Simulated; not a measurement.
# S2O8H4, r2SCAN: a self-consistent calculation at fixed positions

Program: an electronic-structure code (development build), plane waves with its own PAW datasets. The cell is strained, with displaced atoms. It was generated, and needn't be a real material.

## Input

Lengths are in Å, energies in eV and positions fractional. Keys for the starting density, mixing and convergence are left out.

```yaml
crystal:
  lattice:
    - [0.027474, 4.589634, 0.016336]
    - [4.003631, -2.270886, 0.042231]
    - [-1.034653, 2.261422, -7.980209]
  atoms:
    - { symbol: S, position: [0.115284, 0.757243, 0.738327] }
    - { symbol: S, position: [0.928955, 0.251518, 0.252722] }
    - { symbol: O, position: [0.741224, 0.474264, 0.824351] }
    - { symbol: O, position: [0.054107, 0.959439, 0.671379] }
    - { symbol: O, position: [0.260082, 0.507094, 0.185725] }
    - { symbol: O, position: [0.925502, 0.005491, 0.318234] }
    - { symbol: O, position: [0.29547, 0.907215, 0.882696] }
    - { symbol: O, position: [0.252579, 0.577741, 0.595499] }
    - { symbol: O, position: [0.727839, 0.100266, 0.116336] }
    - { symbol: O, position: [0.734487, 0.404287, 0.399062] }
    - { symbol: H, position: [0.482193, 0.129178, 0.864963] }
    - { symbol: H, position: [0.262694, 0.408159, 0.642009] }
    - { symbol: H, position: [0.530863, 0.900668, 0.136681] }
    - { symbol: H, position: [0.769345, 0.618938, 0.362356] }
kpoints:
  mp_grid: { grid: [5, 5, 3], shift: [0.5, 0.0, 0.0] }
magnetization:
  spin_polarized: false
scf:
  occupations: { method: fermi_dirac }
  lower_state_search: "off"
hamiltonian:
  pseudopotentials: { kind: paw }
  xc: r2scan
basis:
  ecutwfc: 500
```

## Result

- Free energy: -6417.6006 eV per cell, -458.4000 eV per atom (its zero depends on the PAW datasets)
- Energy extrapolated to zero smearing: -6417.6006 eV per cell
- Valence electrons: 64
- k-points at the start of the run: 38
- Spin: not polarised

Electrons near each atom are the smooth valence density's integral over a sphere (radii in Å: S 1.32, O 0.95, H 0.66). The spheres may overlap, only waves up to 11 Å⁻¹ are summed, and the values aren't ionic charges.

| Atom | Electrons |
|---|---|
| S 1 | 10.15 |
| S 2 | 10.55 |
| O 3 | 5.74 |
| O 4 | 6.11 |
| O 5 | 5.96 |
| O 6 | 6.13 |
| O 7 | 6.13 |
| O 8 | 6.15 |
| O 9 | 6.19 |
| O 10 | 6.02 |
| H 11 | 1.03 |
| H 12 | 1.00 |
| H 13 | 1.12 |
| H 14 | 0.89 |

Long-wave Fourier components of the smooth valence density, as its integral over the cell times exp(-iG·r), in electrons:

| h k l | d, Å | Re | Im |
|---|---|---|---|
| 0 0 1 | 7.974 | -1.48 | -0.46 |
| 0 0 2 | 3.987 | -15.2 | -0.13 |
| 0 1 0 | 3.977 | -0.43 | -0.23 |
| 1 0 0 | 3.947 | 10.3 | 0.23 |
| 1 -1 1 | 3.900 | 12.3 | -1.21 |
| 1 0 1 | 3.805 | 4.49 | -0.07 |
| 1 -1 0 | 3.783 | -7.12 | 0.31 |
| 0 1 -1 | 3.780 | 17.7 | -0.87 |
| 0 1 1 | 3.372 | -5.93 | -0.85 |
| 1 0 -1 | 3.319 | -16.0 | 1.12 |
| 1 -1 2 | 3.278 | 14.5 | -1.34 |
| 1 0 2 | 3.081 | -19.2 | -1.36 |
| 1 -1 -1 | 3.079 | -21.6 | 1.61 |
| 0 1 -2 | 3.041 | -2.99 | 0.11 |

This state isn't known to be the ground state.
